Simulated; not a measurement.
# Mg4Br8, a composed functional: a self-consistent calculation at fixed positions

Program: an electronic-structure code (development build), plane waves with its own PAW datasets. The cell is a slab in vacuum. It was generated, and needn't be a real material.

## Input

Lengths are in Å, energies in eV and positions fractional. Keys for the starting density, mixing and convergence are left out.

```yaml
crystal:
  lattice:
    - [6.167805, 0.0, 0.0]
    - [-0.092706, 3.898587, 0.0]
    - [0.0, 0.0, 27.77341787]
  atoms:
    - { symbol: Mg, position: [0.995287, 0.893739, 0.30604804] }
    - { symbol: Mg, position: [0.048469, 0.379756, 0.41442962] }
    - { symbol: Mg, position: [0.034418, 0.868527, 0.52396654] }
    - { symbol: Mg, position: [0.033638, 0.29066, 0.63350769] }
    - { symbol: Br, position: [0.26221, 0.836661, 0.38874623] }
    - { symbol: Br, position: [0.29795, 0.366756, 0.48334173] }
    - { symbol: Br, position: [0.276536, 0.853577, 0.59649025] }
    - { symbol: Br, position: [0.289038, 0.23451, 0.69395196] }
    - { symbol: Br, position: [0.753618, 0.406013, 0.33210411] }
    - { symbol: Br, position: [0.766394, 0.876568, 0.44258543] }
    - { symbol: Br, position: [0.816663, 0.33983, 0.55635346] }
    - { symbol: Br, position: [0.794732, 0.747585, 0.66686009] }
kpoints:
  mp_grid: { grid: [3, 5, 1], shift: [0.0, 0.0, 0.0] }
magnetization:
  spin_polarized: false
scf:
  occupations: { method: fermi_dirac }
  lower_state_search: "off"
hamiltonian:
  pseudopotentials: { kind: paw }
  xc: { exchange: b88, correlation: lyp }
efield:
  axis: 3
  dipole_correction: true
  amplitude: -0.16
basis:
  ecutwfc: 420
```

## Result

- Free energy: -30078.2823 eV per cell, -2506.5235 eV per atom (its zero depends on the PAW datasets)
- Energy extrapolated to zero smearing: -30078.1785 eV per cell
- Valence electrons: 96
- k-points at the start of the run: 8
- Spin: not polarised

Electrons near each atom are the smooth valence density's integral over a sphere (radii in Å: Mg 1.40, Br 1.40). The spheres may overlap, only waves up to 11 Å⁻¹ are summed, and the values aren't ionic charges.

| Atom | Electrons |
|---|---|
| Mg 1 | 8.82 |
| Mg 2 | 9.18 |
| Mg 3 | 9.03 |
| Mg 4 | 9.26 |
| Br 5 | 6.22 |
| Br 6 | 6.19 |
| Br 7 | 6.20 |
| Br 8 | 6.01 |
| Br 9 | 6.13 |
| Br 10 | 6.15 |
| Br 11 | 6.23 |
| Br 12 | 6.08 |

Long-wave Fourier components of the smooth valence density, as its integral over the cell times exp(-iG·r), in electrons:

| h k l | d, Å | Re | Im |
|---|---|---|---|
| 0 0 1 | 27.773 | -68.5 | -0.20 |
| 0 0 2 | 13.887 | 13.7 | -0.36 |
| 0 0 3 | 9.258 | 18.6 | 0.37 |
| 0 0 4 | 6.943 | -12.6 | 1.86 |
| 1 0 0 | 6.166 | 34.6 | -6.38 |
| 1 0 1 | 6.019 | -19.7 | 1.50 |
| 1 0 -1 | 6.019 | -29.8 | 10.1 |
| 1 0 2 | 5.636 | 2.07 | -3.89 |
| 1 0 -2 | 5.636 | 7.62 | -5.07 |
| 0 0 5 | 5.555 | -5.52 | -5.08 |
| 1 0 3 | 5.132 | 3.25 | 8.73 |
| 1 0 -3 | 5.132 | 11.2 | -4.20 |
| 0 0 6 | 4.629 | 7.86 | 4.62 |
| 1 0 4 | 4.611 | 1.28 | -4.57 |

This state isn't known to be the ground state.
